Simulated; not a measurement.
# Tl4Pb2Hf2S8, r2SCAN: a self-consistent calculation at fixed positions

Program: an electronic-structure code (development build), plane waves with its own PAW datasets. The cell matches entry 4337051 of the Crystallography Open Database, at 1.020 times its volume per atom.

## Input

Lengths are in Å, energies in eV and positions fractional. Keys for the starting density, mixing and convergence are left out.

```yaml
crystal:
  lattice:
    - [0.0, 8.280083, 0.0]
    - [7.786077, -4.140042, 0.0]
    - [2.228672, 0.0, -6.376575]
  atoms:
    - { symbol: Tl, position: [0.62371, 0.49846, 0.76947] }
    - { symbol: Tl, position: [0.12525, 0.50154, 0.73053] }
    - { symbol: Tl, position: [0.37629, 0.50154, 0.23053] }
    - { symbol: Tl, position: [0.87475, 0.49846, 0.26947] }
    - { symbol: Pb, position: [0.62321, 0.0, 0.75] }
    - { symbol: Pb, position: [0.37679, 0.0, 0.25] }
    - { symbol: Hf, position: [0.12089, 0.0, 0.75] }
    - { symbol: Hf, position: [0.87911, 0.0, 0.25] }
    - { symbol: S, position: [0.1977, 0.1916, 0.9972] }
    - { symbol: S, position: [0.0061, 0.8084, 0.5028] }
    - { symbol: S, position: [0.8023, 0.8084, 0.0028] }
    - { symbol: S, position: [0.9939, 0.1916, 0.4972] }
    - { symbol: S, position: [0.4434, 0.2138, 0.5362] }
    - { symbol: S, position: [0.2296, 0.7862, 0.9638] }
    - { symbol: S, position: [0.5566, 0.7862, 0.4638] }
    - { symbol: S, position: [0.7704, 0.2138, 0.0362] }
kpoints:
  mp_grid: { grid: [3, 3, 3], shift: [0.0, 0.0, 0.5] }
magnetization:
  spin_polarized: false
scf:
  occupations: { method: fermi_dirac, width: 0.0352 }
  lower_state_search: "off"
hamiltonian:
  pseudopotentials: { kind: paw }
  xc: r2scan
basis:
  ecutwfc: 500
```

## Result

- Free energy: -108405.6129 eV per cell, -6775.3508 eV per atom (its zero depends on the PAW datasets)
- Energy extrapolated to zero smearing: -108405.6129 eV per cell
- Valence electrons: 180
- k-points at the start of the run: 10
- Spin: not polarised

Electrons near each atom are the smooth valence density's integral over a sphere (radii in Å: Tl 1.40, Pb 1.40, Hf 1.40, S 1.32). The spheres may overlap, only waves up to 11 Å⁻¹ are summed, and the values aren't ionic charges.

| Atom | Electrons |
|---|---|
| Tl 1 | 11.16 |
| Tl 2 | 11.16 |
| Tl 3 | 11.16 |
| Tl 4 | 11.16 |
| Pb 5 | 11.84 |
| Pb 6 | 11.84 |
| Hf 7 | 23.84 |
| Hf 8 | 23.84 |
| S 9 | 5.40 |
| S 10 | 5.40 |
| S 11 | 5.40 |
| S 12 | 5.40 |
| S 13 | 5.33 |
| S 14 | 5.33 |
| S 15 | 5.33 |
| S 16 | 5.33 |

Long-wave Fourier components of the smooth valence density, as its integral over the cell times exp(-iG·r), in electrons:

| h k l | d, Å | Re | Im |
|---|---|---|---|
| 0 1 0 | 7.350 | 38.9 | 0.00 |
| 1 0 0 | 7.214 | 22.3 | 0.00 |
| 1 -1 0 | 7.214 | 22.3 | 0.00 |
| 1 0 1 | 5.215 | 18.2 | 0.00 |
| 1 -1 -1 | 5.215 | -18.2 | 0.00 |
| 1 0 -1 | 4.435 | -17.9 | 0.00 |
| 1 -1 1 | 4.435 | 17.9 | 0.00 |
| 1 1 0 | 4.217 | 16.8 | 0.00 |
| 1 -2 0 | 4.217 | 16.8 | 0.00 |
| 2 -1 0 | 4.140 | -0.61 | 0.00 |
| 1 1 1 | 4.092 | 18.8 | 0.00 |
| 1 -2 -1 | 4.092 | -18.8 | 0.00 |
| 0 2 0 | 3.675 | 66.4 | 0.00 |
| 2 0 0 | 3.607 | 2.52 | 0.00 |

This state isn't known to be the ground state.
